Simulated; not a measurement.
# CrC2F2S2, r2SCAN +U: a self-consistent calculation at fixed positions

Program: an electronic-structure code (development build), plane waves with its own PAW datasets. The cell is a known structure type with other elements put in, at an estimated volume. It was generated, and needn't be a real material.

## Input

Lengths are in Å, energies in eV and positions fractional. Keys for the starting density, mixing and convergence are left out.

```yaml
crystal:
  lattice:
    - [0.0, 3.84843393, 0.0]
    - [5.46617494, -1.92421646, 0.0]
    - [1.64586865, 0.0, -6.12619898]
  atoms:
    - { symbol: Cr, position: [0.0, 0.0, 0.0] }
    - { symbol: C, position: [0.75861, 0.51722, 0.778] }
    - { symbol: C, position: [0.24139, 0.48278, 0.222] }
    - { symbol: F, position: [0.85963, 0.71926, 0.82342] }
    - { symbol: F, position: [0.14037, 0.28074, 0.17658] }
    - { symbol: S, position: [0.6103, 0.2206, 0.7332] }
    - { symbol: S, position: [0.3897, 0.7794, 0.2668] }
kpoints:
  mp_grid: { grid: [5, 4, 3], shift: [0.5, 0.0, 0.5] }
magnetization:
  spin_polarized: true
scf:
  occupations: { method: methfessel_paxton, width: 0.1828 }
hamiltonian:
  pseudopotentials: { kind: paw }
  xc: r2scan
  hubbard:
    projectors: all-electron-ortho-atomic
    sites: [{ species: Cr, l: d, u_eff: 2.94 }]
basis:
  ecutwfc: 500
```

## Result

- Free energy: -7304.7252 eV per cell, -1043.5322 eV per atom (its zero depends on the PAW datasets)
- Energy extrapolated to zero smearing: -7304.7263 eV per cell
- Valence electrons: 48
- k-points at the start of the run: 31
- Spin: collinear
- Total spin moment of the cell: about 8.0 μB

Electrons near each atom are the smooth valence density's integral over a sphere (radii in Å: Cr 1.40, C 1.06, F 0.96, S 1.32). The spheres may overlap, only waves up to 11 Å⁻¹ are summed, and the values aren't ionic charges. The spin moments are the program's own, from other spheres that don't overlap.

| Atom | Electrons | Spin moment, μB |
|---|---|---|
| Cr 1 | 13.08 | 3.56 |
| C 2 | 4.90 | 0.43 |
| C 3 | 4.90 | 0.43 |
| F 4 | 7.03 | 0.13 |
| F 5 | 7.03 | 0.13 |
| S 6 | 5.52 | -0.01 |
| S 7 | 5.52 | -0.01 |

Eigenvalues of the Hubbard occupation matrices (spin up; spin down):

- Cr 1 3d: 0.69 0.94 0.99 0.99 0.99; 0.01 0.01 0.02 0.05 0.08

Long-wave Fourier components of the smooth valence density, as its integral over the cell times exp(-iG·r), in electrons:

| h k l | d, Å | Re | Im |
|---|---|---|---|
| 0 0 1 | 6.126 | 18.3 | 0.00 |
| 0 1 0 | 5.279 | 4.75 | 0.00 |
| 0 1 1 | 4.638 | 6.33 | 0.00 |
| 1 0 0 | 3.616 | 12.9 | 0.00 |
| 1 -1 0 | 3.616 | 12.9 | 0.00 |
| 0 1 -1 | 3.567 | 12.5 | 0.00 |
| 1 0 1 | 3.243 | -2.50 | 0.00 |
| 1 -1 -1 | 3.243 | -2.50 | 0.00 |
| 0 0 2 | 3.063 | -6.19 | 0.00 |
| 0 1 2 | 3.010 | 4.54 | 0.00 |
| 1 0 -1 | 2.999 | 27.7 | 0.00 |
| 1 -1 1 | 2.999 | 27.7 | 0.00 |
| 0 2 1 | 2.691 | 11.3 | 0.00 |
| 0 2 0 | 2.639 | -0.62 | 0.00 |

This state isn't known to be the ground state.
